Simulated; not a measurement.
# Co2Br4, RPBE: a self-consistent calculation at fixed positions

Program: an electronic-structure code (development build), plane waves with its own PAW datasets. The cell is a known structure type with other elements put in, at an estimated volume. It was generated, and needn't be a real material.

## Input

Lengths are in Å, energies in eV and positions fractional. Keys for the starting density, mixing and convergence are left out.

```yaml
crystal:
  lattice:
    - [5.905494, 0.0, 0.0]
    - [0.0, 6.72747, 0.0]
    - [0.0, 0.0, 3.229695]
  atoms:
    - { symbol: Co, position: [0.0, 0.0, 0.0], spin: 3, spin_axis: [0.0, 0.0, 1.0] }
    - { symbol: Co, position: [0.5, 0.5, 0.5], spin: -3, spin_axis: [0.0, 0.0, 1.0] }
    - { symbol: Br, position: [0.17, 0.3666, 0.0] }
    - { symbol: Br, position: [0.83, 0.6334, 0.0] }
    - { symbol: Br, position: [0.67, 0.1334, 0.5] }
    - { symbol: Br, position: [0.33, 0.8666, 0.5] }
kpoints:
  mp_grid: { grid: [3, 3, 6], shift: [0.0, 0.5, 0.5] }
magnetization:
  noncollinear: true
  spin_orbit: false
scf:
  occupations: { method: gaussian, width: 0.0759 }
hamiltonian:
  pseudopotentials: { kind: paw }
  xc: rpbe
basis:
  ecutwfc: 420
```

## Result

- Free energy: -21418.4590 eV per cell, -3569.7432 eV per atom (its zero depends on the PAW datasets)
- Energy extrapolated to zero smearing: -21418.4532 eV per cell
- Valence electrons: 62
- k-points at the start of the run: 12
- Spin: spinor wavefunctions
- Total spin moment of the cell: about (0.0, 0.0, 0.0) μB

Electrons near each atom are the smooth valence density's integral over a sphere (radii in Å: Co 1.39, Br 1.40). The spheres may overlap, only waves up to 11 Å⁻¹ are summed, and the values aren't ionic charges. The spin moments are the program's own, under a smooth weight round each atom that overlaps its neighbours', so an atom can show some of a neighbour's spin and they needn't add up to the total.

| Atom | Electrons | Spin moment (x, y, z), μB |
|---|---|---|
| Co 1 | 16.01 | 0.00, 0.00, 2.17 |
| Co 2 | 16.01 | 0.00, 0.00, -2.17 |
| Br 3 | 6.13 | 0.00, 0.00, -0.06 |
| Br 4 | 6.13 | 0.00, 0.00, -0.06 |
| Br 5 | 6.13 | 0.00, 0.00, 0.06 |
| Br 6 | 6.13 | 0.00, 0.00, 0.06 |

Long-wave Fourier components of the smooth valence density, as the integral over the cell of the density times exp(-iG·r), in electrons:

| h k l | d, Å | Re | Im |
|---|---|---|---|
| 1 1 0 | 4.438 | 22.9 | 0.00 |
| 1 -1 0 | 4.438 | 22.9 | 0.00 |
| 0 2 0 | 3.364 | 24.7 | 0.00 |
| 2 0 0 | 2.953 | 18.7 | 0.00 |
| 1 2 0 | 2.923 | 9.46 | 0.00 |
| 1 -2 0 | 2.923 | -9.46 | 0.00 |
| 0 1 1 | 2.912 | 17.5 | 0.00 |
| 0 1 -1 | 2.912 | 17.5 | 0.00 |
| 1 0 1 | 2.834 | 29.0 | 0.00 |
| 1 0 -1 | 2.834 | 29.0 | 0.00 |
| 2 1 0 | 2.704 | -5.72 | 0.00 |
| 2 -1 0 | 2.704 | 5.72 | 0.00 |
| 1 1 1 | 2.611 | -5.47 | 0.00 |
| 1 1 -1 | 2.611 | -5.47 | 0.00 |

This state isn't known to be the ground state.
